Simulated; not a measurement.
# O4Ag2Ga2, a composed functional: a self-consistent calculation at fixed positions

Program: an electronic-structure code (development build), plane waves with its own PAW datasets. The cell is strained, with displaced atoms. It was generated, and needn't be a real material.

## Input

Lengths are in Å, energies in eV and positions fractional. Keys for the starting density, mixing and convergence are left out.

```yaml
crystal:
  lattice:
    - [3.067084, -0.019253, -0.031515]
    - [-1.550216, 2.655946, -0.00139]
    - [-0.128626, -0.080814, 12.722875]
  atoms:
    - { symbol: O, position: [0.337071, 0.665201, 0.0794] }
    - { symbol: O, position: [0.665293, 0.356665, 0.579422] }
    - { symbol: O, position: [0.314003, 0.665378, 0.41362] }
    - { symbol: O, position: [0.653464, 0.30975, 0.917228] }
    - { symbol: Ag, position: [0.339143, 0.678563, 0.255783] }
    - { symbol: Ag, position: [0.675806, 0.323563, 0.753022] }
    - { symbol: Ga, position: [0.994884, 0.009228, 0.992477] }
    - { symbol: Ga, position: [0.019148, 0.043573, 0.494115] }
kpoints:
  mp_grid: { grid: [4, 4, 1], shift: [0, 0, 0] }
magnetization:
  spin_polarized: false
scf:
  occupations: { method: gaussian, width: 0.0715 }
hamiltonian:
  pseudopotentials: { kind: paw }
  xc:
    exchange: hjs_pbesol
    correlation: pbesol
    exx: { coeff: 0.151, omega: 0.277 }
basis:
  ecutwfc: 420
```

## Result

The hybrid ran on the mesh above. Its free energy and density were then corrected to a 7×7×2 mesh, by adding the change that a PBEsol run showed between the two meshes.

- Free energy: -24818.4710 eV per cell, -3102.3089 eV per atom (its zero depends on the PAW datasets)
- Valence electrons: 88
- k-points at the start of the run: 10
- Spin: not polarised

Electrons near each atom are the smooth valence density's integral over a sphere (radii in Å: O 0.95, Ag 1.40, Ga 1.40). The spheres may overlap, only waves up to 11 Å⁻¹ are summed, and the values aren't ionic charges.

| Atom | Electrons |
|---|---|
| O 1 | 5.65 |
| O 2 | 5.66 |
| O 3 | 5.73 |
| O 4 | 5.72 |
| Ag 5 | 18.08 |
| Ag 6 | 18.04 |
| Ga 7 | 12.58 |
| Ga 8 | 12.53 |

Long-wave Fourier components of the smooth valence density, as the integral over the cell of the density times exp(-iG·r), in electrons:

| h k l | d, Å | Re | Im |
|---|---|---|---|
| 0 0 1 | 12.720 | -0.25 | 0.01 |
| 0 0 2 | 6.360 | 0.68 | 4.15 |
| 0 0 3 | 4.240 | 1.11 | 0.25 |
| 0 0 4 | 3.180 | 35.7 | -0.47 |
| 1 -1 0 | 2.668 | -4.42 | 2.24 |
| 0 1 0 | 2.646 | -1.76 | -2.66 |
| 1 0 0 | 2.639 | -2.58 | -0.57 |
| 1 -1 -1 | 2.617 | -25.6 | 0.01 |
| 1 -1 1 | 2.605 | 25.2 | -0.65 |
| 0 1 -1 | 2.597 | -25.6 | 0.71 |
| 1 0 -1 | 2.596 | 25.9 | 1.11 |
| 0 1 1 | 2.584 | 28.0 | 0.85 |
| 1 0 1 | 2.571 | -26.7 | 2.46 |
| 0 0 5 | 2.544 | -0.85 | 0.93 |

This state isn't known to be the ground state.
